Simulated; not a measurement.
# FP6Cs2Tl, PBE: a self-consistent calculation at fixed positions

Program: an electronic-structure code (development build), plane waves with its own PAW datasets. The cell is a known structure type with other elements put in, at an estimated volume. It was generated, and needn't be a real material.

## Input

Lengths are in Å, energies in eV and positions fractional. Keys for the starting density, mixing and convergence are left out.

```yaml
crystal:
  lattice:
    - [0.0, 4.922588, 4.922588]
    - [4.922588, 0.0, 4.922588]
    - [4.922588, 4.922588, 0.0]
  atoms:
    - { symbol: F, position: [0.0, 0.0, 0.0] }
    - { symbol: P, position: [0.79, 0.21, 0.21] }
    - { symbol: P, position: [0.21, 0.79, 0.21] }
    - { symbol: P, position: [0.21, 0.79, 0.79] }
    - { symbol: P, position: [0.79, 0.21, 0.79] }
    - { symbol: P, position: [0.21, 0.21, 0.79] }
    - { symbol: P, position: [0.79, 0.79, 0.21] }
    - { symbol: Cs, position: [0.25, 0.25, 0.25] }
    - { symbol: Cs, position: [0.75, 0.75, 0.75] }
    - { symbol: Tl, position: [0.5, 0.5, 0.5] }
kpoints:
  mp_grid: { grid: [3, 3, 3], shift: [0.0, 0.0, 0.0] }
magnetization:
  spin_polarized: false
scf:
  occupations: { method: fermi_dirac }
  lower_state_search: "off"
hamiltonian:
  pseudopotentials: { kind: paw }
  xc: pbe
basis:
  ecutwfc: 420
```

## Result

- Free energy: -28118.6872 eV per cell, -2811.8687 eV per atom (its zero depends on the PAW datasets)
- Energy extrapolated to zero smearing: -28118.5854 eV per cell
- Valence electrons: 68
- k-points at the start of the run: 4
- Spin: not polarised

Electrons near each atom are the smooth valence density's integral over a sphere (radii in Å: F 0.96, P 1.39, Cs 1.40, Tl 1.40). The spheres may overlap, only waves up to 11 Å⁻¹ are summed, and the values aren't ionic charges.

| Atom | Electrons |
|---|---|
| F 1 | 6.83 |
| P 2 | 4.13 |
| P 3 | 4.13 |
| P 4 | 4.13 |
| P 5 | 4.13 |
| P 6 | 4.13 |
| P 7 | 4.13 |
| Cs 8 | 6.75 |
| Cs 9 | 6.75 |
| Tl 10 | 11.30 |

Long-wave Fourier components of the smooth valence density, as its integral over the cell times exp(-iG·r), in electrons:

| h k l | d, Å | Re | Im |
|---|---|---|---|
| 0 0 1 | 5.684 | 1.37 | 0.00 |
| 0 1 0 | 5.684 | 1.37 | 0.00 |
| 1 0 0 | 5.684 | 1.37 | 0.00 |
| 1 1 1 | 5.684 | 1.37 | 0.00 |
| 0 1 1 | 4.923 | 12.1 | 0.00 |
| 1 0 1 | 4.923 | 12.1 | 0.00 |
| 1 1 0 | 4.923 | 12.1 | 0.00 |
| 0 1 -1 | 3.481 | 17.8 | 0.00 |
| 1 0 -1 | 3.481 | 17.8 | 0.00 |
| 1 1 2 | 3.481 | 17.8 | 0.00 |
| 1 2 1 | 3.481 | 17.8 | 0.00 |
| 1 -1 0 | 3.481 | 17.8 | 0.00 |
| 2 1 1 | 3.481 | 17.8 | 0.00 |
| 0 1 2 | 2.968 | -2.40 | 0.00 |

This state isn't known to be the ground state.
